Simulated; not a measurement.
# C4OH8, r2SCAN: a self-consistent calculation at fixed positions

Program: an electronic-structure code (development build), plane waves with its own PAW datasets. The system is an isolated atom, molecule or cluster in a periodic box.

## Input

Lengths are in Å, energies in eV and positions fractional. Keys for the starting density, mixing and convergence are left out.

```yaml
crystal:
  lattice:
    - [11.192178, 0.0, 0.0]
    - [0.0, 11.40988, 0.0]
    - [0.0, 0.0, 10.911903]
  atoms:
    - { symbol: C, position: [0.387326559, 0.56227948, 0.460648616] }
    - { symbol: C, position: [0.522629794, 0.5432163, 0.455228623] }
    - { symbol: C, position: [0.56982884, 0.574510671, 0.583857634] }
    - { symbol: C, position: [0.546131626, 0.417151835, 0.425866968] }
    - { symbol: O, position: [0.502763235, 0.334437192, 0.493613555] }
    - { symbol: H, position: [0.35082527, 0.536550523, 0.365215182] }
    - { symbol: H, position: [0.3625661, 0.649988457, 0.471629764] }
    - { symbol: H, position: [0.340942409, 0.507720454, 0.525752172] }
    - { symbol: H, position: [0.563691108, 0.596238578, 0.386213602] }
    - { symbol: H, position: [0.659057591, 0.543525579, 0.588188438] }
    - { symbol: H, position: [0.558755276, 0.665562808, 0.598903022] }
    - { symbol: H, position: [0.514925609, 0.528531569, 0.650300387] }
    - { symbol: H, position: [0.606304134, 0.39544895, 0.349699613] }
kpoints:
  mp_grid: { grid: [1, 1, 1], shift: [0.0, 0.0, 0.0] }
magnetization:
  spin_polarized: false
scf:
  occupations: { method: cold, width: 0.0151 }
  lower_state_search: "off"
hamiltonian:
  pseudopotentials: { kind: paw }
  xc: r2scan
basis:
  ecutwfc: 500
```

## Result

- Free energy: -1702.7361 eV per cell, -130.9797 eV per atom (its zero depends on the PAW datasets)
- Energy extrapolated to zero smearing: -1702.7361 eV per cell
- Valence electrons: 30
- k-points at the start of the run: 1
- Spin: not polarised

Electrons near each atom are the smooth valence density's integral over a sphere (radii in Å: C 1.06, O 0.95, H 0.66). The spheres may overlap, only waves up to 11 Å⁻¹ are summed, and the values aren't ionic charges.

| Atom | Electrons |
|---|---|
| C 1 | 4.63 |
| C 2 | 4.74 |
| C 3 | 4.70 |
| C 4 | 4.78 |
| O 5 | 5.81 |
| H 6 | 0.81 |
| H 7 | 0.94 |
| H 8 | 0.89 |
| H 9 | 0.92 |
| H 10 | 0.92 |
| H 11 | 0.92 |
| H 12 | 0.89 |
| H 13 | 0.88 |

Long-wave Fourier components of the smooth valence density, as its integral over the cell times exp(-iG·r), in electrons:

| h k l | d, Å | Re | Im |
|---|---|---|---|
| 0 1 0 | 11.410 | -23.3 | -0.63 |
| 1 0 0 | 11.192 | -25.6 | 0.70 |
| 0 0 1 | 10.912 | -26.1 | -2.22 |
| 1 1 0 | 7.990 | 20.6 | 1.14 |
| 1 -1 0 | 7.990 | 18.5 | -1.97 |
| 0 1 1 | 7.886 | 18.3 | 2.87 |
| 0 1 -1 | 7.886 | 21.8 | -0.85 |
| 1 0 1 | 7.813 | 20.9 | 1.66 |
| 1 0 -1 | 7.813 | 23.7 | -1.94 |
| 1 1 1 | 6.447 | -15.0 | -4.75 |
| 1 1 -1 | 6.447 | -20.7 | 1.05 |
| 1 -1 1 | 6.447 | -16.3 | 1.71 |
| 1 -1 -1 | 6.447 | -15.5 | 1.95 |
| 0 2 0 | 5.705 | 9.32 | -2.17 |

This state isn't known to be the ground state.
